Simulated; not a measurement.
# Ni2Si2Np, PBE with spin-orbit coupling: a self-consistent calculation at fixed positions

Program: an electronic-structure code (development build), plane waves with its own PAW datasets. The cell matches entry 1538026 of the Crystallography Open Database, at 1.026 times its volume per atom.

## Input

Lengths are in Å, energies in eV and positions fractional. Keys for the starting density, mixing and convergence are left out.

```yaml
crystal:
  lattice:
    - [0.0, 3.968754, 0.0]
    - [3.968754, 0.0, 0.0]
    - [1.984377, 1.984377, -4.7736]
  atoms:
    - { symbol: Ni, position: [0.75, 0.25, 0.5] }
    - { symbol: Ni, position: [0.25, 0.75, 0.5] }
    - { symbol: Si, position: [0.375, 0.375, 0.25] }
    - { symbol: Si, position: [0.625, 0.625, 0.75] }
    - { symbol: Np, position: [0.0, 0.0, 0.0] }
kpoints:
  mp_grid: { grid: [5, 5, 4], shift: [0.0, 0.0, 0.5] }
magnetization:
  noncollinear: true
  spin_orbit: true
scf:
  occupations: { method: fermi_dirac, width: 0.0186 }
hamiltonian:
  pseudopotentials: { kind: paw_fr }
  xc: pbe
basis:
  ecutwfc: 420
```

## Result

- Free energy: -27610.2225 eV per cell, -5522.0445 eV per atom (its zero depends on the PAW datasets)
- Energy extrapolated to zero smearing: -27610.2145 eV per cell
- Valence electrons: 59
- k-points at the start of the run: 30
- Spin: spinor wavefunctions, with every site's spin moment under 0.01 μB

Electrons near each atom are the smooth valence density's integral over a sphere (radii in Å: Ni 1.38, Si 1.40, Np 1.40). The spheres may overlap, only waves up to 11 Å⁻¹ are summed, and the values aren't ionic charges.

| Atom | Electrons |
|---|---|
| Ni 1 | 18.03 |
| Ni 2 | 18.03 |
| Si 3 | 3.81 |
| Si 4 | 3.81 |
| Np 5 | 12.02 |

Long-wave Fourier components of the smooth valence density, as the integral over the cell of the density times exp(-iG·r), in electrons:

| h k l | d, Å | Re | Im |
|---|---|---|---|
| 0 0 1 | 4.774 | -21.5 | 0.00 |
| 0 1 0 | 3.665 | 5.84 | 0.00 |
| 0 1 1 | 3.665 | 5.84 | 0.00 |
| 1 0 0 | 3.665 | 5.84 | 0.00 |
| 1 0 1 | 3.665 | 5.84 | 0.00 |
| 1 1 1 | 2.806 | -18.9 | 0.00 |
| 1 -1 0 | 2.806 | -18.9 | 0.00 |
| 0 1 2 | 2.483 | 5.42 | 0.00 |
| 0 1 -1 | 2.483 | 5.42 | 0.00 |
| 1 0 2 | 2.483 | 5.42 | 0.00 |
| 1 0 -1 | 2.483 | 5.42 | 0.00 |
| 1 1 0 | 2.419 | 28.5 | 0.00 |
| 1 1 2 | 2.419 | 28.5 | 0.00 |
| 1 -1 1 | 2.419 | 28.5 | 0.00 |

A later search on this cell and these settings reached a state 89 meV per atom lower, so the state above isn't the ground state. An open f shell has many self-consistent states, and a run often ends in a higher one.
